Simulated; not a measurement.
# Ni2CrCl6, a composed functional: a self-consistent calculation at fixed positions

Program: an electronic-structure code (development build), plane waves with its own PAW datasets. The cell is a known structure type with other elements put in, at an estimated volume. It was generated, and needn't be a real material.

## Input

Lengths are in Å, energies in eV and positions fractional. Keys for the starting density, mixing and convergence are left out.

```yaml
crystal:
  lattice:
    - [0.0, 4.87848733, 4.87848733]
    - [4.87848733, 0.0, 4.87848733]
    - [4.87848733, 4.87848733, 0.0]
  atoms:
    - { symbol: Ni, position: [0.25, 0.25, 0.25] }
    - { symbol: Ni, position: [0.75, 0.75, 0.75] }
    - { symbol: Cr, position: [0.5, 0.5, 0.5] }
    - { symbol: Cl, position: [0.2863, 0.7137, 0.2863] }
    - { symbol: Cl, position: [0.2863, 0.7137, 0.7137] }
    - { symbol: Cl, position: [0.7137, 0.2863, 0.7137] }
    - { symbol: Cl, position: [0.7137, 0.2863, 0.2863] }
    - { symbol: Cl, position: [0.2863, 0.2863, 0.7137] }
    - { symbol: Cl, position: [0.7137, 0.7137, 0.2863] }
kpoints:
  mp_grid: { grid: [3, 3, 3], shift: [0.0, 0.0, 0.0] }
magnetization:
  spin_polarized: false
scf:
  occupations: { method: fermi_dirac, width: 0.0248 }
  lower_state_search: "off"
hamiltonian:
  pseudopotentials: { kind: paw }
  xc: { exchange: { slater: 0.43, pbe: 0.57 }, correlation: pbesol }
basis:
  ecutwfc: 420
```

## Result

- Free energy: -21305.6563 eV per cell, -2367.2951 eV per atom (its zero depends on the PAW datasets)
- Energy extrapolated to zero smearing: -21305.6138 eV per cell
- Valence electrons: 92
- k-points at the start of the run: 4
- Spin: not polarised

Electrons near each atom are the smooth valence density's integral over a sphere (radii in Å: Ni 1.38, Cr 1.40, Cl 1.28). The spheres may overlap, only waves up to 11 Å⁻¹ are summed, and the values aren't ionic charges.

| Atom | Electrons |
|---|---|
| Ni 1 | 16.60 |
| Ni 2 | 16.60 |
| Cr 3 | 15.12 |
| Cl 4 | 6.27 |
| Cl 5 | 6.27 |
| Cl 6 | 6.27 |
| Cl 7 | 6.27 |
| Cl 8 | 6.27 |
| Cl 9 | 6.27 |

Long-wave Fourier components of the smooth valence density, as its integral over the cell times exp(-iG·r), in electrons:

| h k l | d, Å | Re | Im |
|---|---|---|---|
| 0 0 1 | 5.633 | -19.9 | 0.00 |
| 0 1 0 | 5.633 | -19.9 | 0.00 |
| 1 0 0 | 5.633 | -19.9 | 0.00 |
| 1 1 1 | 5.633 | -19.9 | 0.00 |
| 0 1 1 | 4.878 | -8.08 | 0.00 |
| 1 0 1 | 4.878 | -8.08 | 0.00 |
| 1 1 0 | 4.878 | -8.08 | 0.00 |
| 0 1 -1 | 3.450 | 32.1 | 0.00 |
| 1 0 -1 | 3.450 | 32.1 | 0.00 |
| 1 1 2 | 3.450 | 32.1 | 0.00 |
| 1 2 1 | 3.450 | 32.1 | 0.00 |
| 1 -1 0 | 3.450 | 32.1 | 0.00 |
| 2 1 1 | 3.450 | 32.1 | 0.00 |
| 0 1 2 | 2.942 | -7.95 | 0.00 |

This state isn't known to be the ground state.
